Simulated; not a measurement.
# Sn2ZnNa6, a composed functional: a self-consistent calculation at fixed positions

Program: an electronic-structure code (development build), plane waves with its own PAW datasets. The cell is strained, with displaced atoms. It was generated, and needn't be a real material.

## Input

Lengths are in Å, energies in eV and positions fractional. Keys for the starting density, mixing and convergence are left out.

```yaml
crystal:
  lattice:
    - [0.010763, 5.467702, -0.031443]
    - [5.045928, -2.723943, -0.001896]
    - [1.343387, 0.055561, -9.243556]
  atoms:
    - { symbol: Sn, position: [0.136959, 0.286562, 0.720027] }
    - { symbol: Sn, position: [0.8931, 0.726097, 0.237644] }
    - { symbol: Zn, position: [0.017369, 0.011396, 0.979943] }
    - { symbol: Na, position: [0.546652, 0.986828, 0.718723] }
    - { symbol: Na, position: [0.540141, 0.063145, 0.294104] }
    - { symbol: Na, position: [0.259656, 0.540903, 0.066838] }
    - { symbol: Na, position: [0.736483, 0.447578, 0.94908] }
    - { symbol: Na, position: [0.162585, 0.331421, 0.419587] }
    - { symbol: Na, position: [0.806432, 0.643666, 0.614766] }
kpoints:
  mp_grid: { grid: [3, 3, 1], shift: [0, 0, 0] }
magnetization:
  spin_polarized: false
scf:
  occupations: { method: fermi_dirac }
hamiltonian:
  pseudopotentials: { kind: paw }
  xc: { preset: r2scan0, exx: 0.253 }
basis:
  ecutwfc: 500
```

## Result

The hybrid ran on the mesh above. Its free energy and density were then corrected to a 4×4×2 mesh, by adding the change that an r2SCAN run showed between the two meshes.

- Free energy: -24332.8569 eV per cell, -2703.6508 eV per atom (its zero depends on the PAW datasets)
- Valence electrons: 94
- k-points at the start of the run: 5
- Spin: not polarised

Electrons near each atom are the smooth valence density's integral over a sphere (radii in Å: Sn 1.40, Zn 1.40, Na 1.40). The spheres may overlap, only waves up to 11 Å⁻¹ are summed, and the values aren't ionic charges.

| Atom | Electrons |
|---|---|
| Sn 1 | 12.32 |
| Sn 2 | 12.26 |
| Zn 3 | 11.15 |
| Na 4 | 8.28 |
| Na 5 | 8.22 |
| Na 6 | 8.26 |
| Na 7 | 8.25 |
| Na 8 | 8.27 |
| Na 9 | 8.22 |

Long-wave Fourier components of the smooth valence density, as its integral over the cell times exp(-iG·r), in electrons:

| h k l | d, Å | Re | Im |
|---|---|---|---|
| 0 0 1 | 9.238 | 7.96 | 2.11 |
| 0 1 0 | 4.996 | -2.62 | -4.13 |
| 1 0 0 | 4.801 | 17.1 | 2.12 |
| 1 -1 0 | 4.792 | 12.1 | 0.90 |
| 0 1 1 | 4.693 | 12.8 | 4.15 |
| 0 0 2 | 4.619 | -8.83 | -4.47 |
| 1 0 1 | 4.408 | 7.39 | 0.13 |
| 1 -1 -1 | 4.363 | 11.9 | -7.33 |
| 1 -1 1 | 4.152 | -5.16 | -0.75 |
| 0 1 -1 | 4.147 | -11.4 | 2.85 |
| 1 0 -1 | 4.126 | 5.01 | 1.01 |
| 0 1 2 | 3.672 | 1.17 | 3.89 |
| 1 0 2 | 3.472 | 10.3 | -6.29 |
| 1 -1 -2 | 3.431 | 10.1 | 2.99 |

This state isn't known to be the ground state.
